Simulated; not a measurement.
# ZrSe2Li, PBE with spin-orbit coupling: a self-consistent calculation at fixed positions

Program: an electronic-structure code (development build), plane waves with its own PAW datasets. The cell is a known structure type with other elements put in, then strained and with its atoms displaced. It was generated, and needn't be a real material.

## Input

Lengths are in Å, energies in eV and positions fractional. Keys for the starting density, mixing and convergence are left out.

```yaml
crystal:
  lattice:
    - [3.620601, -0.009249, -0.014051]
    - [-1.81831, 3.161719, 0.086139]
    - [-0.023497, 0.152764, 6.061062]
  atoms:
    - { symbol: Zr, position: [0.999004, 0.998912, 0.999568] }
    - { symbol: Se, position: [0.334722, 0.677336, 0.250162] }
    - { symbol: Se, position: [0.651515, 0.323108, 0.756909] }
    - { symbol: Li, position: [0.013003, 0.00239, 0.494253] }
kpoints:
  mp_grid: { grid: [6, 6, 3], shift: [0.5, 0.0, 0.5] }
magnetization:
  noncollinear: true
  spin_orbit: true
scf:
  occupations: { method: cold, width: 0.0256 }
hamiltonian:
  pseudopotentials: { kind: paw_fr }
  xc: pbe
basis:
  ecutwfc: 420
```

## Result

- Free energy: -15332.4352 eV per cell, -3833.1088 eV per atom (its zero depends on the PAW datasets)
- Energy extrapolated to zero smearing: -15332.4352 eV per cell
- Valence electrons: 47
- k-points at the start of the run: 54
- Spin: spinor wavefunctions, with every site's spin moment under 0.01 μB

Electrons near each atom are the smooth valence density's integral over a sphere (radii in Å: Zr 1.40, Se 1.40, Li 1.40). The spheres may overlap, only waves up to 11 Å⁻¹ are summed, and the values aren't ionic charges.

| Atom | Electrons |
|---|---|
| Zr 1 | 10.39 |
| Se 2 | 15.37 |
| Se 3 | 15.39 |
| Li 4 | 3.01 |

Long-wave Fourier components of the smooth valence density, as the integral over the cell of the density times exp(-iG·r), in electrons:

| h k l | d, Å | Re | Im |
|---|---|---|---|
| 0 0 1 | 6.055 | 7.87 | -0.08 |
| 0 1 0 | 3.154 | -1.76 | 0.03 |
| 1 -1 0 | 3.147 | -3.34 | -0.65 |
| 1 0 0 | 3.134 | -4.07 | -0.65 |
| 0 0 2 | 3.028 | -14.2 | 1.15 |
| 0 1 1 | 2.857 | 22.6 | -0.43 |
| 1 -1 -1 | 2.829 | -14.5 | -1.06 |
| 1 0 1 | 2.804 | -14.1 | -0.25 |
| 1 0 -1 | 2.762 | 20.6 | 1.35 |
| 1 -1 1 | 2.757 | 21.0 | 0.46 |
| 0 1 -1 | 2.741 | -15.0 | -0.27 |
| 0 1 2 | 2.241 | 13.9 | -0.24 |
| 1 -1 -2 | 2.217 | 13.5 | 0.48 |
| 1 0 2 | 2.198 | 14.0 | 0.02 |

This state isn't known to be the ground state.
